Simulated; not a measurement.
# Cu2Sc2O4, r2SCAN +U: a self-consistent calculation at fixed positions

Program: an electronic-structure code (development build), plane waves with its own PAW datasets. The cell matches entry 4000161 of the Crystallography Open Database, at 1.034 times its volume per atom.

## Input

Lengths are in Å, energies in eV and positions fractional. Keys for the starting density, mixing and convergence are left out.

```yaml
crystal:
  lattice:
    - [3.25393192, 0.0, 0.0]
    - [-1.62696596, 2.81798413, 0.0]
    - [0.0, 0.0, 11.53485641]
  atoms:
    - { symbol: Cu, position: [0.3333, 0.6667, 0.25] }
    - { symbol: Cu, position: [0.6666, 0.3333, 0.75] }
    - { symbol: Sc, position: [0.0, 0.0, 0.0] }
    - { symbol: Sc, position: [0.0, 0.0, 0.5] }
    - { symbol: O, position: [0.3333, 0.6667, 0.0895] }
    - { symbol: O, position: [0.6666, 0.3333, 0.5895] }
    - { symbol: O, position: [0.3333, 0.6667, 0.4105] }
    - { symbol: O, position: [0.6667, 0.3334, 0.9105] }
kpoints:
  mp_grid: { grid: [6, 6, 2], shift: [0.0, 0.0, 0.5] }
magnetization:
  spin_polarized: false
scf:
  occupations: { method: fermi_dirac, width: 0.0122 }
hamiltonian:
  pseudopotentials: { kind: paw }
  xc: r2scan
  hubbard:
    projectors: all-electron-ortho-atomic
    sites: [{ species: Cu, l: d, u: 2.58, j: 0.57 }]
basis:
  ecutwfc: 500
```

## Result

- Free energy: -19827.6974 eV per cell, -2478.4622 eV per atom (its zero depends on the PAW datasets)
- Energy extrapolated to zero smearing: -19827.6974 eV per cell
- Valence electrons: 84
- k-points at the start of the run: 36
- Spin: not polarised

Electrons near each atom are the smooth valence density's integral over a sphere (radii in Å: Cu 1.40, Sc 1.40, O 0.95). The spheres may overlap, only waves up to 11 Å⁻¹ are summed, and the values aren't ionic charges.

| Atom | Electrons |
|---|---|
| Cu 1 | 18.93 |
| Cu 2 | 18.93 |
| Sc 3 | 9.83 |
| Sc 4 | 9.83 |
| O 5 | 5.78 |
| O 6 | 5.78 |
| O 7 | 5.78 |
| O 8 | 5.78 |

Eigenvalues of the Hubbard occupation matrices (for one spin):

- Cu 1 3d: 0.87 0.99 0.99 1.00 1.00
- Cu 2 3d: 0.87 0.99 0.99 1.00 1.00

Long-wave Fourier components of the smooth valence density, as its integral over the cell times exp(-iG·r), in electrons:

| h k l | d, Å | Re | Im |
|---|---|---|---|
| 0 0 2 | 5.767 | -7.14 | 0.00 |
| 0 0 4 | 2.884 | 29.8 | 0.00 |
| 1 0 0 | 2.818 | -11.0 | -0.01 |
| 1 -1 0 | 2.818 | -11.0 | -0.01 |
| 0 1 0 | 2.818 | -11.0 | 0.00 |
| 1 0 1 | 2.737 | -32.0 | -0.01 |
| 1 0 -1 | 2.737 | 32.0 | 0.01 |
| 1 -1 1 | 2.737 | 32.0 | 0.01 |
| 1 -1 -1 | 2.737 | -32.0 | -0.01 |
| 0 1 1 | 2.737 | 32.0 | 0.00 |
| 0 1 -1 | 2.737 | -32.0 | 0.00 |
| 1 0 2 | 2.532 | 20.7 | 0.01 |
| 1 0 -2 | 2.532 | 20.7 | 0.00 |
| 1 -1 2 | 2.532 | 20.7 | 0.00 |

This state isn't known to be the ground state.
